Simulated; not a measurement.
# Au3In3La3, PBE: a self-consistent calculation at fixed positions

Program: an electronic-structure code (development build), plane waves with its own PAW datasets. The cell is strained, with displaced atoms. It was generated, and needn't be a real material.

## Input

Lengths are in Å, energies in eV and positions fractional. Keys for the starting density, mixing and convergence are left out.

```yaml
crystal:
  lattice:
    - [7.756099, -0.01596, 0.006752]
    - [-3.891871, 6.730452, 0.020716]
    - [0.003771, 0.015535, 4.336063]
  atoms:
    - { symbol: Au, position: [0.990836, 0.9935, 0.519116] }
    - { symbol: In, position: [0.248857, 0.007902, 0.016546] }
    - { symbol: In, position: [0.760086, 0.752751, 0.992812] }
    - { symbol: In, position: [0.98628, 0.239988, 0.973869] }
    - { symbol: Au, position: [0.346349, 0.66826, 0.016934] }
    - { symbol: Au, position: [0.669404, 0.345561, 0.002782] }
    - { symbol: La, position: [0.594466, 0.98956, 0.51948] }
    - { symbol: La, position: [0.407801, 0.432147, 0.492052] }
    - { symbol: La, position: [0.997584, 0.579456, 0.489683] }
kpoints:
  mp_grid: { grid: [3, 3, 4], shift: [0.0, 0.0, 0.5] }
magnetization:
  spin_polarized: false
scf:
  occupations: { method: fermi_dirac, width: 0.0349 }
  lower_state_search: "off"
hamiltonian:
  pseudopotentials: { kind: paw }
  xc: pbe
basis:
  ecutwfc: 420
```

## Result

- Free energy: -74998.3647 eV per cell, -8333.1516 eV per atom (its zero depends on the PAW datasets)
- Energy extrapolated to zero smearing: -74998.3557 eV per cell
- Valence electrons: 129
- k-points at the start of the run: 18
- Spin: not polarised

Electrons near each atom are the smooth valence density's integral over a sphere (radii in Å: Au 1.40, In 1.40, La 1.40). The spheres may overlap, only waves up to 11 Å⁻¹ are summed, and the values aren't ionic charges.

| Atom | Electrons |
|---|---|
| Au 1 | 17.94 |
| In 2 | 11.47 |
| In 3 | 11.57 |
| In 4 | 11.54 |
| Au 5 | 17.94 |
| Au 6 | 17.89 |
| La 7 | 8.22 |
| La 8 | 8.22 |
| La 9 | 8.20 |

Long-wave Fourier components of the smooth valence density, as its integral over the cell times exp(-iG·r), in electrons:

| h k l | d, Å | Re | Im |
|---|---|---|---|
| 1 -1 0 | 6.730 | 7.97 | 2.24 |
| 0 1 0 | 6.722 | 4.50 | 2.07 |
| 1 0 0 | 6.706 | 5.47 | 3.08 |
| 0 0 1 | 4.336 | 24.8 | 1.00 |
| 1 -2 0 | 3.887 | 26.9 | -6.99 |
| 2 -1 0 | 3.878 | 25.5 | 4.96 |
| 1 1 0 | 3.873 | 27.0 | -8.33 |
| 0 1 1 | 3.656 | -12.2 | 1.87 |
| 1 0 1 | 3.650 | -18.0 | 4.00 |
| 1 -1 -1 | 3.648 | -11.1 | -4.33 |
| 1 -1 1 | 3.642 | -14.7 | 0.08 |
| 1 0 -1 | 3.633 | -12.0 | -2.72 |
| 0 1 -1 | 3.632 | -16.2 | -3.85 |
| 2 -2 0 | 3.365 | -3.01 | -0.56 |

This state isn't known to be the ground state.
